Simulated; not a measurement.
# Er3Ge4Li4, a composed functional: a self-consistent calculation at fixed positions

Program: an electronic-structure code (development build), plane waves with its own PAW datasets. The cell is a known structure type with other elements put in, at an estimated volume. It was generated, and needn't be a real material.

## Input

Lengths are in Å, energies in eV and positions fractional. Keys for the starting density, mixing and convergence are left out.

```yaml
crystal:
  lattice:
    - [0.0, 6.78721, 0.0]
    - [4.417316, 0.0, 0.0]
    - [2.208658, 3.393605, -7.342287]
  atoms:
    - { symbol: Er, position: [0.0, 0.0, 0.0] }
    - { symbol: Er, position: [0.36734, 0.86734, 0.26532] }
    - { symbol: Er, position: [0.63266, 0.13266, 0.73468] }
    - { symbol: Ge, position: [0.68203, 0.5, 0.0] }
    - { symbol: Ge, position: [0.31797, 0.5, 0.0] }
    - { symbol: Ge, position: [0.21293, 0.21293, 0.57414] }
    - { symbol: Ge, position: [0.78707, 0.78707, 0.42586] }
    - { symbol: Li, position: [0.6411, 0.3304, 0.3392] }
    - { symbol: Li, position: [0.0197, 0.3304, 0.3392] }
    - { symbol: Li, position: [0.3589, 0.6696, 0.6608] }
    - { symbol: Li, position: [0.9803, 0.6696, 0.6608] }
kpoints:
  mp_grid: { grid: [3, 4, 3], shift: [0.0, 0.5, 0.5] }
magnetization:
  spin_polarized: false
scf:
  occupations: { method: fermi_dirac, width: 0.0345 }
hamiltonian:
  pseudopotentials: { kind: paw }
  xc: { exchange: r2scan, correlation: pbesol }
basis:
  ecutwfc: 500
```

## Result

- Free energy: -54385.6450 eV per cell, -4944.1495 eV per atom (its zero depends on the PAW datasets)
- Energy extrapolated to zero smearing: -54385.4921 eV per cell
- Valence electrons: 134
- k-points at the start of the run: 18 (the crystal's symmetry wasn't imposed)
- Spin: not polarised

Electrons near each atom are the smooth valence density's integral over a sphere (radii in Å: Er 1.40, Ge 1.40, Li 1.40). The spheres may overlap, only waves up to 11 Å⁻¹ are summed, and the values aren't ionic charges.

| Atom | Electrons |
|---|---|
| Er 1 | 19.85 |
| Er 2 | 19.90 |
| Er 3 | 19.90 |
| Ge 4 | 13.07 |
| Ge 5 | 13.07 |
| Ge 6 | 13.00 |
| Ge 7 | 13.00 |
| Li 8 | 2.89 |
| Li 9 | 2.89 |
| Li 10 | 2.89 |
| Li 11 | 2.89 |

Long-wave Fourier components of the smooth valence density, as its integral over the cell times exp(-iG·r), in electrons:

| h k l | d, Å | Re | Im |
|---|---|---|---|
| 0 0 1 | 7.342 | 13.2 | 0.00 |
| 1 0 0 | 6.161 | -9.46 | 0.00 |
| 1 0 1 | 6.161 | -9.46 | 0.00 |
| 0 1 0 | 4.230 | 18.6 | 0.00 |
| 0 1 1 | 4.230 | 18.6 | 0.00 |
| 1 0 2 | 3.970 | 16.8 | 0.00 |
| 1 0 -1 | 3.970 | 16.8 | 0.00 |
| 1 1 1 | 3.702 | 11.4 | 0.00 |
| 1 -1 0 | 3.702 | 11.4 | 0.00 |
| 0 0 2 | 3.671 | 15.3 | 0.00 |
| 2 0 1 | 3.394 | 48.1 | 0.00 |
| 1 1 0 | 3.306 | 10.0 | 0.00 |
| 1 1 2 | 3.306 | 10.0 | 0.00 |
| 1 -1 1 | 3.306 | 10.0 | 0.00 |

This state isn't known to be the ground state.
